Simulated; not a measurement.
# K2Hg7P6, PBE: a self-consistent calculation at fixed positions

Program: an electronic-structure code (development build), plane waves with its own PAW datasets. The cell is a crystal's, with a point defect. It was generated, and needn't be a real material.

## Input

Lengths are in Å, energies in eV and positions fractional. Keys for the starting density, mixing and convergence are left out.

```yaml
crystal:
  lattice:
    - [6.539115, 3.704431, -0.006119]
    - [-2.202653, 3.744178, -0.012454]
    - [2.188286, 1.200806, 11.862037]
  atoms:
    - { symbol: K, position: [0.994525, 0.458017, 0.499363] }
    - { symbol: K, position: [0.500471, 0.959202, 0.471953] }
    - { symbol: Hg, position: [0.397911, 0.507549, 0.286365] }
    - { symbol: Hg, position: [0.929665, 0.976876, 0.299655] }
    - { symbol: Hg, position: [0.053825, 0.035211, 0.725109] }
    - { symbol: Hg, position: [0.617999, 0.502144, 0.716597] }
    - { symbol: Hg, position: [0.767735, 0.972529, 0.893998] }
    - { symbol: Hg, position: [0.305282, 0.112006, 0.097809] }
    - { symbol: Hg, position: [0.742835, 0.545328, 0.096779] }
    - { symbol: P, position: [0.300734, 0.509623, 0.675023] }
    - { symbol: P, position: [0.777763, 0.028915, 0.688141] }
    - { symbol: P, position: [0.200956, 0.043878, 0.321064] }
    - { symbol: P, position: [0.704567, 0.434769, 0.295303] }
    - { symbol: P, position: [0.048367, 0.961613, 0.011532] }
    - { symbol: P, position: [0.444786, 0.536544, 0.999985] }
kpoints:
  mp_grid: { grid: [3, 4, 2], shift: [0.5, 0.0, 0.5] }
magnetization:
  spin_polarized: false
scf:
  occupations: { method: fermi_dirac }
  lower_state_search: "off"
hamiltonian:
  pseudopotentials: { kind: paw }
  xc: pbe
basis:
  ecutwfc: 420
```

## Result

- Free energy: -104298.0362 eV per cell, -6953.2024 eV per atom (its zero depends on the PAW datasets)
- Energy extrapolated to zero smearing: -104297.9235 eV per cell
- Valence electrons: 188
- k-points at the start of the run: 12
- Spin: not polarised

Electrons near each atom are the smooth valence density's integral over a sphere (radii in Å: K 1.40, Hg 1.40, P 1.39). The spheres may overlap, only waves up to 11 Å⁻¹ are summed, and the values aren't ionic charges.

| Atom | Electrons |
|---|---|
| K 1 | 7.88 |
| K 2 | 7.88 |
| Hg 3 | 18.75 |
| Hg 4 | 18.82 |
| Hg 5 | 18.76 |
| Hg 6 | 18.70 |
| Hg 7 | 18.60 |
| Hg 8 | 18.76 |
| Hg 9 | 18.59 |
| P 10 | 4.21 |
| P 11 | 4.95 |
| P 12 | 4.98 |
| P 13 | 4.63 |
| P 14 | 4.13 |
| P 15 | 4.31 |

Long-wave Fourier components of the smooth valence density, as its integral over the cell times exp(-iG·r), in electrons:

| h k l | d, Å | Re | Im |
|---|---|---|---|
| 0 0 1 | 11.864 | 14.7 | -11.5 |
| 1 0 0 | 7.355 | 0.14 | 20.0 |
| 1 0 1 | 6.918 | -25.4 | 19.6 |
| 0 0 2 | 5.932 | -35.0 | -9.09 |
| 1 0 -1 | 5.746 | 13.5 | 3.28 |
| 1 0 2 | 5.163 | -16.7 | 8.22 |
| 0 1 0 | 4.343 | 11.8 | -4.31 |
| 1 0 -2 | 4.214 | 6.28 | -8.53 |
| 0 1 -1 | 4.086 | 8.87 | -10.7 |
| 0 1 1 | 4.071 | 8.64 | 9.37 |
| 0 0 3 | 3.955 | 27.4 | -23.2 |
| 1 0 3 | 3.825 | -3.19 | -1.06 |
| 1 -1 0 | 3.764 | 59.0 | -7.94 |
| 2 0 1 | 3.736 | 2.69 | 10.9 |

This state isn't known to be the ground state.
